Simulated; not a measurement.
# Cm2O4, PBE: a self-consistent calculation at fixed positions

Program: an electronic-structure code (development build), plane waves with its own PAW datasets. The cell is strained, with displaced atoms. It was generated, and needn't be a real material.

## Input

Lengths are in Å, energies in eV and positions fractional. Keys for the starting density, mixing and convergence are left out.

```yaml
crystal:
  lattice:
    - [-5.35589, 2.667253, 2.735143]
    - [2.649045, 0.001465, 2.675878]
    - [2.668141, 2.665275, -0.017631]
  atoms:
    - { symbol: Cm, position: [0.001395, 0.016382, 0.961291] }
    - { symbol: Cm, position: [0.515623, 0.531502, 0.489531] }
    - { symbol: O, position: [0.138603, 0.389225, 0.37444] }
    - { symbol: O, position: [0.654487, 0.851751, 0.898114] }
    - { symbol: O, position: [0.382913, 0.169278, 0.098847] }
    - { symbol: O, position: [0.881573, 0.611797, 0.628916] }
kpoints:
  mp_grid: { grid: [3, 6, 6], shift: [0.5, 0.5, 0.0] }
magnetization:
  spin_polarized: false
scf:
  occupations: { method: fermi_dirac }
  lower_state_search: "off"
hamiltonian:
  pseudopotentials: { kind: paw }
  xc: pbe
basis:
  ecutwfc: 420
```

## Result

- Free energy: -34658.0780 eV per cell, -5776.3463 eV per atom (its zero depends on the PAW datasets)
- Energy extrapolated to zero smearing: -34657.6817 eV per cell
- Valence electrons: 60
- k-points at the start of the run: 54
- Spin: not polarised

Electrons near each atom are the smooth valence density's integral over a sphere (radii in Å: Cm 1.40, O 0.95). The spheres may overlap, only waves up to 11 Å⁻¹ are summed, and the values aren't ionic charges.

| Atom | Electrons |
|---|---|
| Cm 1 | 15.67 |
| Cm 2 | 15.61 |
| O 3 | 5.65 |
| O 4 | 5.70 |
| O 5 | 5.65 |
| O 6 | 5.69 |

Long-wave Fourier components of the smooth valence density, as the integral over the cell of the density times exp(-iG·r), in electrons:

| h k l | d, Å | Re | Im |
|---|---|---|---|
| 1 0 0 | 6.212 | 0.49 | 1.70 |
| 0 1 0 | 3.230 | -1.98 | 0.65 |
| 0 0 1 | 3.221 | 0.76 | 1.93 |
| 1 -1 -1 | 3.208 | 1.00 | -2.02 |
| 2 0 0 | 3.106 | 18.1 | -1.77 |
| 1 0 -1 | 3.103 | 19.0 | -4.01 |
| 0 1 1 | 3.076 | 19.6 | 0.09 |
| 1 -1 0 | 3.074 | 21.5 | 1.80 |
| 1 1 0 | 2.695 | 0.17 | -1.38 |
| 2 -1 -1 | 2.668 | 0.46 | 0.52 |
| 1 0 1 | 2.665 | 0.27 | 3.17 |
| 2 0 -1 | 2.476 | 0.53 | 0.66 |
| 1 1 1 | 2.455 | 0.61 | 3.23 |
| 2 -1 0 | 2.443 | -1.72 | 1.16 |

This state isn't known to be the ground state. Spin polarisation was switched off, and a magnetic state may lie much lower.
